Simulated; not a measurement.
# Si2ErAu2, PBE: a self-consistent calculation at fixed positions

Program: an electronic-structure code (development build), plane waves with its own PAW datasets. The cell is a known structure type with other elements put in, then strained and with its atoms displaced. It was generated, and needn't be a real material.

## Input

Lengths are in Å, energies in eV and positions fractional. Keys for the starting density, mixing and convergence are left out.

```yaml
crystal:
  lattice:
    - [0.022276, 4.198298, -0.012971]
    - [4.201067, 0.022276, 0.030696]
    - [2.074527, 2.125983, -5.122486]
  atoms:
    - { symbol: Si, position: [0.403443, 0.36453, 0.220468] }
    - { symbol: Si, position: [0.665997, 0.600813, 0.754866] }
    - { symbol: Er, position: [0.036664, 0.9968, 0.036256] }
    - { symbol: Au, position: [0.757547, 0.218254, 0.48318] }
    - { symbol: Au, position: [0.261592, 0.778321, 0.496227] }
kpoints:
  mp_grid: { grid: [5, 5, 4], shift: [0.0, 0.0, 0.5] }
magnetization:
  spin_polarized: false
scf:
  occupations: { method: fermi_dirac }
  lower_state_search: "off"
hamiltonian:
  pseudopotentials: { kind: paw }
  xc: pbe
basis:
  ecutwfc: 420
```

## Result

- Free energy: -39658.4346 eV per cell, -7931.6869 eV per atom (its zero depends on the PAW datasets)
- Energy extrapolated to zero smearing: -39658.1486 eV per cell
- Valence electrons: 68
- k-points at the start of the run: 50
- Spin: not polarised

Electrons near each atom are the smooth valence density's integral over a sphere (radii in Å: Si 1.40, Er 1.40, Au 1.40). The spheres may overlap, only waves up to 11 Å⁻¹ are summed, and the values aren't ionic charges.

| Atom | Electrons |
|---|---|
| Si 1 | 3.74 |
| Si 2 | 3.66 |
| Er 3 | 20.01 |
| Au 4 | 18.15 |
| Au 5 | 18.17 |

Long-wave Fourier components of the smooth valence density, as its integral over the cell times exp(-iG·r), in electrons:

| h k l | d, Å | Re | Im |
|---|---|---|---|
| 0 0 1 | 5.131 | -13.0 | -6.24 |
| 0 1 0 | 3.908 | 19.3 | 0.07 |
| 1 0 1 | 3.894 | 13.5 | -7.02 |
| 1 0 0 | 3.877 | 13.5 | -3.26 |
| 0 1 1 | 3.868 | 7.21 | -4.49 |
| 1 1 1 | 2.985 | -7.42 | -6.58 |
| 1 -1 0 | 2.954 | -6.83 | -2.65 |
| 0 1 -1 | 2.672 | 10.8 | 3.50 |
| 1 0 2 | 2.660 | 9.02 | -8.66 |
| 1 0 -1 | 2.644 | 13.5 | -0.20 |
| 0 1 2 | 2.634 | 18.1 | -4.64 |
| 1 1 0 | 2.587 | 32.5 | -3.69 |
| 1 -1 1 | 2.576 | 31.7 | -6.17 |
| 1 1 2 | 2.574 | 29.7 | -6.47 |

This state isn't known to be the ground state.
